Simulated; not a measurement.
# F6Rb2Th, a composed functional: a self-consistent calculation at fixed positions

Program: an electronic-structure code (development build), plane waves with its own PAW datasets. The cell is a known structure type with other elements put in, at an estimated volume, with no exact symmetry. It was generated, and needn't be a real material.

## Input

Lengths are in Å, energies in eV and positions fractional. Keys for the starting density, mixing and convergence are left out.

```yaml
crystal:
  lattice:
    - [3.40967013, 5.93832204, -0.01669864]
    - [-3.49916526, 5.98999187, 0.11690245]
    - [-0.0746999, 0.03234703, 3.87580559]
  atoms:
    - { symbol: F, position: [0.223372, 0.783869, 0.504747] }
    - { symbol: F, position: [0.789369, 0.003572, 0.466163] }
    - { symbol: F, position: [0.991431, 0.235919, 0.523872] }
    - { symbol: Rb, position: [0.347792, 0.325242, 0.510958] }
    - { symbol: Rb, position: [0.652208, 0.662513, 0.519083] }
    - { symbol: F, position: [0.63359, 0.372344, 0.011142] }
    - { symbol: F, position: [0.372644, 0.004842, 0.979903] }
    - { symbol: F, position: [0.010525, 0.647067, 0.001439] }
    - { symbol: Th, position: [0.985584, 0.013342, 0.013761] }
kpoints:
  mp_grid: { grid: [3, 3, 5], shift: [0.5, 0.0, 0.0] }
magnetization:
  spin_polarized: false
scf:
  occupations: { method: fermi_dirac }
  lower_state_search: "off"
hamiltonian:
  pseudopotentials: { kind: paw }
  xc: { exchange: rpbe, correlation: pbe }
basis:
  ecutwfc: 420
```

## Result

- Free energy: -24677.1429 eV per cell, -2741.9048 eV per atom (its zero depends on the PAW datasets)
- Energy extrapolated to zero smearing: -24677.1429 eV per cell
- Valence electrons: 72
- k-points at the start of the run: 23
- Spin: not polarised

Electrons near each atom are the smooth valence density's integral over a sphere (radii in Å: F 0.96, Rb 1.40, Th 1.40). The spheres may overlap, only waves up to 11 Å⁻¹ are summed, and the values aren't ionic charges.

| Atom | Electrons |
|---|---|
| F 1 | 6.72 |
| F 2 | 6.76 |
| F 3 | 6.73 |
| Rb 4 | 7.50 |
| Rb 5 | 7.50 |
| F 6 | 6.70 |
| F 7 | 6.68 |
| F 8 | 6.69 |
| Th 9 | 8.38 |

Long-wave Fourier components of the smooth valence density, as its integral over the cell times exp(-iG·r), in electrons:

| h k l | d, Å | Re | Im |
|---|---|---|---|
| 0 1 0 | 6.013 | 8.09 | -0.88 |
| 1 1 0 | 5.963 | 9.85 | 0.00 |
| 1 0 0 | 5.938 | 7.10 | 0.66 |
| 0 0 1 | 3.873 | -5.08 | 0.63 |
| 1 2 0 | 3.467 | 1.53 | -3.47 |
| 1 -1 0 | 3.452 | 2.35 | -5.01 |
| 2 1 0 | 3.424 | 4.59 | 7.86 |
| 0 1 1 | 3.320 | 0.21 | -0.63 |
| 1 0 -1 | 3.282 | -2.32 | 0.72 |
| 1 1 1 | 3.273 | 1.66 | -0.41 |
| 1 1 -1 | 3.224 | -4.10 | 2.95 |
| 1 0 1 | 3.208 | 1.46 | -0.43 |
| 0 1 -1 | 3.196 | -0.55 | 1.16 |
| 0 2 0 | 3.007 | -1.71 | -0.07 |

This state isn't known to be the ground state.
